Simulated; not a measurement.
# SrAs4Rh6, RPBE: a self-consistent calculation at fixed positions

Program: an electronic-structure code (development build), plane waves with its own PAW datasets. The cell is strained, with displaced atoms. It was generated, and needn't be a real material.

## Input

Lengths are in Å, energies in eV and positions fractional. Keys for the starting density, mixing and convergence are left out.

```yaml
crystal:
  lattice:
    - [7.164905, -0.009342, -0.090404]
    - [-3.590543, 6.132508, -0.007533]
    - [-0.047909, -0.032269, 3.701549]
  atoms:
    - { symbol: Sr, position: [0.972553, 0.986114, 0.02272] }
    - { symbol: As, position: [0.797709, 0.19338, 0.475558] }
    - { symbol: As, position: [0.373529, 0.212333, 0.508765] }
    - { symbol: As, position: [0.820153, 0.612242, 0.494385] }
    - { symbol: Rh, position: [0.545046, 0.481008, 0.01694] }
    - { symbol: Rh, position: [0.895617, 0.437851, 0.97815] }
    - { symbol: Rh, position: [0.547702, 0.085976, 0.003201] }
    - { symbol: As, position: [0.307272, 0.6423, 0.035873] }
    - { symbol: Rh, position: [0.182266, 0.766377, 0.52447] }
    - { symbol: Rh, position: [0.595146, 0.823904, 0.507384] }
    - { symbol: Rh, position: [0.180797, 0.417533, 0.528629] }
kpoints:
  mp_grid: { grid: [3, 3, 5], shift: [0.0, 0.0, 0.5] }
magnetization:
  spin_polarized: false
scf:
  occupations: { method: fermi_dirac }
hamiltonian:
  pseudopotentials: { kind: paw }
  xc: rpbe
basis:
  ecutwfc: 420
```

## Result

- Free energy: -61464.0869 eV per cell, -5587.6443 eV per atom (its zero depends on the PAW datasets)
- Energy extrapolated to zero smearing: -61463.9989 eV per cell
- Valence electrons: 172
- k-points at the start of the run: 23
- Spin: not polarised

Electrons near each atom are the smooth valence density's integral over a sphere (radii in Å: Sr 1.40, As 1.40, Rh 1.40). The spheres may overlap, only waves up to 11 Å⁻¹ are summed, and the values aren't ionic charges.

| Atom | Electrons |
|---|---|
| Sr 1 | 8.28 |
| As 2 | 15.04 |
| As 3 | 14.37 |
| As 4 | 14.77 |
| Rh 5 | 16.59 |
| Rh 6 | 16.89 |
| Rh 7 | 16.62 |
| As 8 | 14.98 |
| Rh 9 | 16.75 |
| Rh 10 | 16.61 |
| Rh 11 | 16.88 |

Long-wave Fourier components of the smooth valence density, as its integral over the cell times exp(-iG·r), in electrons:

| h k l | d, Å | Re | Im |
|---|---|---|---|
| 1 -1 0 | 6.192 | -24.0 | 5.02 |
| 1 0 0 | 6.176 | -13.4 | 3.18 |
| 0 1 0 | 6.127 | -23.5 | -0.02 |
| 0 0 1 | 3.700 | -16.9 | -0.03 |
| 2 -1 0 | 3.582 | -3.95 | -3.14 |
| 1 -2 0 | 3.553 | -1.15 | 2.05 |
| 1 1 0 | 3.544 | -3.88 | 8.22 |
| 1 0 -1 | 3.218 | -14.5 | 3.90 |
| 1 -1 -1 | 3.195 | -5.97 | -3.18 |
| 0 1 -1 | 3.192 | -8.27 | -4.53 |
| 1 -1 1 | 3.158 | -3.16 | -6.46 |
| 0 1 1 | 3.143 | -7.55 | -6.76 |
| 1 0 1 | 3.132 | -8.77 | 9.34 |
| 2 -2 0 | 3.096 | -0.09 | -15.3 |

This state isn't known to be the ground state.
